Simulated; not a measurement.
# C4Zn2N4, B3LYP: a self-consistent calculation at fixed positions

Program: an electronic-structure code (development build), plane waves with its own PAW datasets. The cell is strained, with displaced atoms. It was generated, and needn't be a real material.

## Input

Lengths are in Å, energies in eV and positions fractional. Keys for the starting density, mixing and convergence are left out.

```yaml
crystal:
  lattice:
    - [5.933756, -0.002841, -0.012409]
    - [-0.002841, 5.943873, 0.045548]
    - [-0.012409, 0.045548, 5.954016]
  atoms:
    - { symbol: C, position: [0.188445, 0.182755, 0.18591] }
    - { symbol: C, position: [0.191204, 0.818291, 0.809783] }
    - { symbol: C, position: [0.808539, 0.811007, 0.189858] }
    - { symbol: C, position: [0.810048, 0.192657, 0.808285] }
    - { symbol: Zn, position: [0.991974, 0.998812, 0.999111] }
    - { symbol: Zn, position: [0.507646, 0.502008, 0.502386] }
    - { symbol: "N", position: [0.30168, 0.300809, 0.301734] }
    - { symbol: "N", position: [0.298109, 0.697928, 0.700724] }
    - { symbol: "N", position: [0.700482, 0.700771, 0.298194] }
    - { symbol: "N", position: [0.698988, 0.305249, 0.701042] }
kpoints:
  mp_grid: { grid: [2, 2, 2], shift: [0, 0, 0] }
magnetization:
  spin_polarized: false
scf:
  occupations: { method: fermi_dirac }
hamiltonian:
  pseudopotentials: { kind: paw }
  xc: b3lyp
basis:
  ecutwfc: 420
```

## Result

The hybrid ran on the mesh above. Its free energy and density were then corrected to a 3×3×3 mesh, by adding the change that a BLYP run showed between the two meshes.

- Free energy: -9203.8529 eV per cell, -920.3853 eV per atom (its zero depends on the PAW datasets)
- Valence electrons: 60
- k-points at the start of the run: 8
- Spin: not polarised

Electrons near each atom are the smooth valence density's integral over a sphere (radii in Å: C 1.06, Zn 1.40, N 1.02). The spheres may overlap, only waves up to 11 Å⁻¹ are summed, and the values aren't ionic charges.

| Atom | Electrons |
|---|---|
| C 1 | 4.46 |
| C 2 | 4.58 |
| C 3 | 4.80 |
| C 4 | 4.74 |
| Zn 5 | 12.17 |
| Zn 6 | 11.37 |
| N 7 | 5.25 |
| N 8 | 5.33 |
| N 9 | 5.46 |
| N 10 | 5.44 |

Long-wave Fourier components of the smooth valence density, as the integral over the cell of the density times exp(-iG·r), in electrons:

| h k l | d, Å | Re | Im |
|---|---|---|---|
| 0 0 1 | 5.954 | -0.34 | 0.28 |
| 0 1 0 | 5.943 | -0.37 | 0.22 |
| 1 0 0 | 5.934 | -0.47 | 1.02 |
| 0 1 1 | 4.239 | 23.0 | -0.32 |
| 1 0 -1 | 4.212 | 22.4 | 0.09 |
| 1 -1 0 | 4.201 | 22.7 | -0.25 |
| 1 1 0 | 4.197 | 22.7 | -0.28 |
| 1 0 1 | 4.194 | 22.6 | 0.00 |
| 0 1 -1 | 4.174 | 22.5 | 0.26 |
| 1 -1 -1 | 3.455 | 0.15 | 21.5 |
| 1 1 1 | 3.443 | 0.43 | 22.1 |
| 1 1 -1 | 3.418 | 0.08 | -20.2 |
| 1 -1 1 | 3.410 | 0.44 | -20.0 |
| 0 0 2 | 2.977 | -0.46 | -0.22 |

This state isn't known to be the ground state.
